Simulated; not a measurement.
# O4PrClBi2, PBE: a self-consistent calculation at fixed positions

Program: an electronic-structure code (development build), plane waves with its own PAW datasets. The cell is disordered. It was generated, and needn't be a real material.

## Input

Lengths are in Å, energies in eV and positions fractional. Keys for the starting density, mixing and convergence are left out.

```yaml
crystal:
  lattice:
    - [5.234701, -0.328147, -0.80255]
    - [-0.420056, 5.719966, -0.906055]
    - [-0.189939, -0.729132, 5.435277]
  atoms:
    - { symbol: O, position: [0.005107, 0.425338, 0.761033] }
    - { symbol: O, position: [0.702915, 0.747712, 0.895758] }
    - { symbol: O, position: [0.791422, 0.100952, 0.96126] }
    - { symbol: O, position: [0.430535, 0.466236, 0.839514] }
    - { symbol: Pr, position: [0.749493, 0.591463, 0.356948] }
    - { symbol: Cl, position: [0.177741, 0.337524, 0.101486] }
    - { symbol: Bi, position: [0.201751, 0.101465, 0.470479] }
    - { symbol: Bi, position: [0.25277, 0.858859, 0.905752] }
kpoints:
  mp_grid: { grid: [4, 4, 4], shift: [0.5, 0.0, 0.5] }
magnetization:
  spin_polarized: false
scf:
  occupations: { method: gaussian, width: 0.0392 }
  lower_state_search: "off"
hamiltonian:
  pseudopotentials: { kind: paw }
  xc: pbe
basis:
  ecutwfc: 420
```

## Result

- Free energy: -35066.4850 eV per cell, -4383.3106 eV per atom (its zero depends on the PAW datasets)
- Energy extrapolated to zero smearing: -35066.4730 eV per cell
- Valence electrons: 74
- k-points at the start of the run: 32
- Spin: not polarised

Electrons near each atom are the smooth valence density's integral over a sphere (radii in Å: O 0.95, Pr 1.40, Cl 1.28, Bi 1.40). The spheres may overlap, only waves up to 11 Å⁻¹ are summed, and the values aren't ionic charges.

| Atom | Electrons |
|---|---|
| O 1 | 5.42 |
| O 2 | 5.34 |
| O 3 | 5.34 |
| O 4 | 5.40 |
| Pr 5 | 10.21 |
| Cl 6 | 6.25 |
| Bi 7 | 12.72 |
| Bi 8 | 12.65 |

Long-wave Fourier components of the smooth valence density, as the integral over the cell of the density times exp(-iG·r), in electrons:

| h k l | d, Å | Re | Im |
|---|---|---|---|
| 0 1 0 | 5.490 | 0.22 | 1.00 |
| 1 0 0 | 5.149 | 6.03 | -10.3 |
| 0 0 1 | 5.138 | 9.81 | 8.65 |
| 0 1 -1 | 4.510 | 4.35 | 6.18 |
| 1 -1 0 | 4.116 | 10.6 | -5.22 |
| 1 0 -1 | 4.109 | -8.75 | 1.69 |
| 1 1 -1 | 3.484 | 12.1 | 3.80 |
| 1 1 0 | 3.476 | -5.00 | -17.1 |
| 1 -1 1 | 3.308 | -13.9 | 5.32 |
| 1 0 1 | 3.297 | 0.67 | 0.13 |
| 0 1 1 | 3.280 | -2.92 | 5.93 |
| 1 -1 -1 | 3.125 | -3.55 | 18.5 |
| 0 2 -1 | 2.808 | 5.35 | 13.6 |
| 0 2 0 | 2.745 | 4.73 | -0.69 |

This state isn't known to be the ground state. Spin polarisation was switched off, and a magnetic state may lie much lower.
